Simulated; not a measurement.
# NBiCa3, PBE: a self-consistent calculation at fixed positions

Program: an electronic-structure code (development build), plane waves with its own PAW datasets. The cell is a known structure type with other elements put in, at an estimated volume, with no exact symmetry. It was generated, and needn't be a real material.

## Input

Lengths are in Å, energies in eV and positions fractional. Keys for the starting density, mixing and convergence are left out.

```yaml
crystal:
  lattice:
    - [4.82799855, 0.07069207, 0.10938758]
    - [0.07069207, 4.88188356, -0.05299817]
    - [0.10938758, -0.05299817, 5.04734439]
  atoms:
    - { symbol: "N", position: [0.544133, 0.528054, 0.473002] }
    - { symbol: Bi, position: [0.946843, 0.991265, 0.040565] }
    - { symbol: Ca, position: [0.051372, 0.515155, 0.500376] }
    - { symbol: Ca, position: [0.425605, 0.01826, 0.490768] }
    - { symbol: Ca, position: [0.501308, 0.494326, 0.964103] }
kpoints:
  mp_grid: { grid: [4, 4, 4], shift: [0.5, 0.5, 0.5] }
magnetization:
  spin_polarized: false
scf:
  occupations: { method: cold, width: 0.158 }
  lower_state_search: "off"
hamiltonian:
  pseudopotentials: { kind: paw }
  xc: pbe
basis:
  ecutwfc: 420
```

## Result

- Free energy: -18235.1548 eV per cell, -3647.0310 eV per atom (its zero depends on the PAW datasets)
- Energy extrapolated to zero smearing: -18235.1548 eV per cell
- Valence electrons: 50
- k-points at the start of the run: 32
- Spin: not polarised

Electrons near each atom are the smooth valence density's integral over a sphere (radii in Å: N 1.02, Bi 1.40, Ca 1.40). The spheres may overlap, only waves up to 11 Å⁻¹ are summed, and the values aren't ionic charges.

| Atom | Electrons |
|---|---|
| N 1 | 4.70 |
| Bi 2 | 12.98 |
| Ca 3 | 8.58 |
| Ca 4 | 8.54 |
| Ca 5 | 8.50 |

Long-wave Fourier components of the smooth valence density, as its integral over the cell times exp(-iG·r), in electrons:

| h k l | d, Å | Re | Im |
|---|---|---|---|
| 0 0 1 | 5.043 | -1.10 | -2.47 |
| 0 1 0 | 4.879 | -0.62 | 1.04 |
| 1 0 0 | 4.823 | -0.70 | -0.73 |
| 1 0 1 | 3.566 | 6.67 | 4.17 |
| 0 1 -1 | 3.546 | 6.59 | 3.18 |
| 1 1 0 | 3.482 | 6.79 | 2.28 |
| 0 1 1 | 3.468 | 6.92 | -3.74 |
| 1 0 -1 | 3.410 | 4.87 | 9.15 |
| 1 -1 0 | 3.380 | 7.50 | -0.20 |
| 1 1 1 | 2.888 | 19.4 | 3.28 |
| 1 -1 1 | 2.871 | 19.0 | 2.93 |
| 1 1 -1 | 2.844 | 18.5 | 4.72 |
| 1 -1 -1 | 2.749 | 17.6 | 4.51 |
| 0 0 2 | 2.521 | 22.2 | 0.49 |

This state isn't known to be the ground state.
